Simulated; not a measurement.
# O6HfNa2H6, a composed functional: a self-consistent calculation at fixed positions

Program: an electronic-structure code (development build), plane waves with its own PAW datasets. The cell is strained, with displaced atoms. It was generated, and needn't be a real material.

## Input

Lengths are in Å, energies in eV and positions fractional. Keys for the starting density, mixing and convergence are left out.

```yaml
crystal:
  lattice:
    - [2.99821, 1.722685, 4.277752]
    - [-3.205827, 1.443969, 4.511287]
    - [-0.345184, -3.54301, 4.532213]
  atoms:
    - { symbol: O, position: [0.594339, 0.863044, 0.284709] }
    - { symbol: O, position: [0.286671, 0.594462, 0.870302] }
    - { symbol: O, position: [0.87062, 0.283175, 0.58552] }
    - { symbol: O, position: [0.426972, 0.137414, 0.699203] }
    - { symbol: O, position: [0.712116, 0.407022, 0.134336] }
    - { symbol: O, position: [0.146064, 0.704871, 0.41575] }
    - { symbol: Hf, position: [0.494495, 0.511723, 0.487397] }
    - { symbol: Na, position: [0.831554, 0.837024, 0.814236] }
    - { symbol: Na, position: [0.170571, 0.179312, 0.157711] }
    - { symbol: H, position: [0.64198, 0.942701, 0.364616] }
    - { symbol: H, position: [0.375426, 0.646891, 0.948935] }
    - { symbol: H, position: [0.936378, 0.373532, 0.638403] }
    - { symbol: H, position: [0.358368, 0.058104, 0.640639] }
    - { symbol: H, position: [0.640017, 0.360887, 0.065193] }
    - { symbol: H, position: [0.055217, 0.618239, 0.375994] }
kpoints:
  mp_grid: { grid: [4, 4, 4], shift: [0.0, 0.0, 0.5] }
magnetization:
  spin_polarized: false
scf:
  occupations: { method: fermi_dirac }
  lower_state_search: "off"
hamiltonian:
  pseudopotentials: { kind: paw }
  xc:
    exchange: { pbe: { weight: 1.0, kappa: 1.227, mu: 0.1061 } }
    correlation: lda
basis:
  ecutwfc: 420
```

## Result

- Free energy: -22113.3204 eV per cell, -1474.2214 eV per atom (its zero depends on the PAW datasets)
- Energy extrapolated to zero smearing: -22113.3204 eV per cell
- Valence electrons: 86
- k-points at the start of the run: 32
- Spin: not polarised

Electrons near each atom are the smooth valence density's integral over a sphere (radii in Å: O 0.95, Hf 1.40, Na 1.40, H 0.66). The spheres may overlap, only waves up to 11 Å⁻¹ are summed, and the values aren't ionic charges.

| Atom | Electrons |
|---|---|
| O 1 | 5.99 |
| O 2 | 5.85 |
| O 3 | 5.93 |
| O 4 | 6.00 |
| O 5 | 6.02 |
| O 6 | 5.98 |
| Hf 7 | 24.78 |
| Na 8 | 8.42 |
| Na 9 | 8.39 |
| H 10 | 1.13 |
| H 11 | 1.04 |
| H 12 | 1.16 |
| H 13 | 1.19 |
| H 14 | 1.50 |
| H 15 | 1.05 |

Long-wave Fourier components of the smooth valence density, as its integral over the cell times exp(-iG·r), in electrons:

| h k l | d, Å | Re | Im |
|---|---|---|---|
| 1 0 0 | 4.921 | -19.6 | -0.44 |
| 0 0 1 | 4.847 | -19.7 | -1.24 |
| 0 1 0 | 4.809 | -19.4 | 1.07 |
| 0 1 1 | 4.446 | 15.4 | 0.70 |
| 1 1 1 | 4.426 | -34.0 | -1.37 |
| 1 0 1 | 3.966 | 15.1 | 2.04 |
| 1 1 0 | 3.953 | 15.7 | 0.11 |
| 1 0 -1 | 3.099 | 17.5 | -1.87 |
| 1 -1 0 | 3.085 | 16.3 | 3.32 |
| 0 1 -1 | 2.874 | 16.6 | -4.16 |
| 1 1 2 | 2.849 | 9.26 | 1.86 |
| 1 2 1 | 2.828 | 7.60 | 0.03 |
| 1 -1 -1 | 2.745 | -5.05 | -0.50 |
| 2 1 1 | 2.731 | 8.03 | 1.98 |

This state isn't known to be the ground state.
